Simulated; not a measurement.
# WGe2, PBEsol: a self-consistent calculation at fixed positions

Program: an electronic-structure code (development build), plane waves with its own PAW datasets. The cell is a slab in vacuum. It was generated, and needn't be a real material.

## Input

Lengths are in Å, energies in eV and positions fractional. Keys for the starting density, mixing and convergence are left out.

```yaml
crystal:
  lattice:
    - [6.685105, 0.0, 0.0]
    - [-1.651612, -4.365204, 0.0]
    - [0.0, 0.0, 18.2756713]
  atoms:
    - { symbol: W, position: [0.036595, 0.935106, 0.4650992] }
    - { symbol: Ge, position: [0.455282, 0.132219, 0.49581557] }
    - { symbol: Ge, position: [0.913173, 0.35512, 0.53490081] }
kpoints:
  mp_grid: { grid: [3, 4, 1], shift: [0.0, 0.0, 0.0] }
magnetization:
  spin_polarized: false
scf:
  occupations: { method: fermi_dirac }
  lower_state_search: "off"
hamiltonian:
  pseudopotentials: { kind: paw }
  xc: pbesol
efield:
  axis: 3
  dipole_correction: true
  amplitude: -0.075
basis:
  ecutwfc: 420
```

## Result

- Free energy: -18754.8411 eV per cell, -6251.6137 eV per atom (its zero depends on the PAW datasets)
- Energy extrapolated to zero smearing: -18754.7483 eV per cell
- Valence electrons: 42
- k-points at the start of the run: 7
- Spin: not polarised

Electrons near each atom are the smooth valence density's integral over a sphere (radii in Å: W 1.40, Ge 1.40). The spheres may overlap, only waves up to 11 Å⁻¹ are summed, and the values aren't ionic charges.

| Atom | Electrons |
|---|---|
| W 1 | 11.96 |
| Ge 2 | 12.48 |
| Ge 3 | 12.59 |

Long-wave Fourier components of the smooth valence density, as its integral over the cell times exp(-iG·r), in electrons:

| h k l | d, Å | Re | Im |
|---|---|---|---|
| 0 0 1 | 18.276 | -40.7 | -0.29 |
| 0 0 2 | 9.138 | 37.0 | 0.46 |
| 1 0 0 | 6.253 | 10.1 | 0.26 |
| 0 0 3 | 6.092 | -31.7 | -0.41 |
| 1 0 1 | 5.916 | -11.5 | 0.08 |
| 1 0 -1 | 5.916 | -7.39 | -0.45 |
| 1 0 2 | 5.160 | 11.4 | -0.61 |
| 1 0 -2 | 5.160 | 3.63 | 0.55 |
| 0 0 4 | 4.569 | 25.7 | 0.18 |
| 1 -1 0 | 4.380 | -7.72 | -12.1 |
| 0 1 0 | 4.365 | 9.83 | -13.5 |
| 1 0 3 | 4.363 | -9.98 | 1.36 |
| 1 0 -3 | 4.363 | 0.60 | -0.64 |
| 1 -1 1 | 4.259 | 5.26 | 8.12 |

This state isn't known to be the ground state.
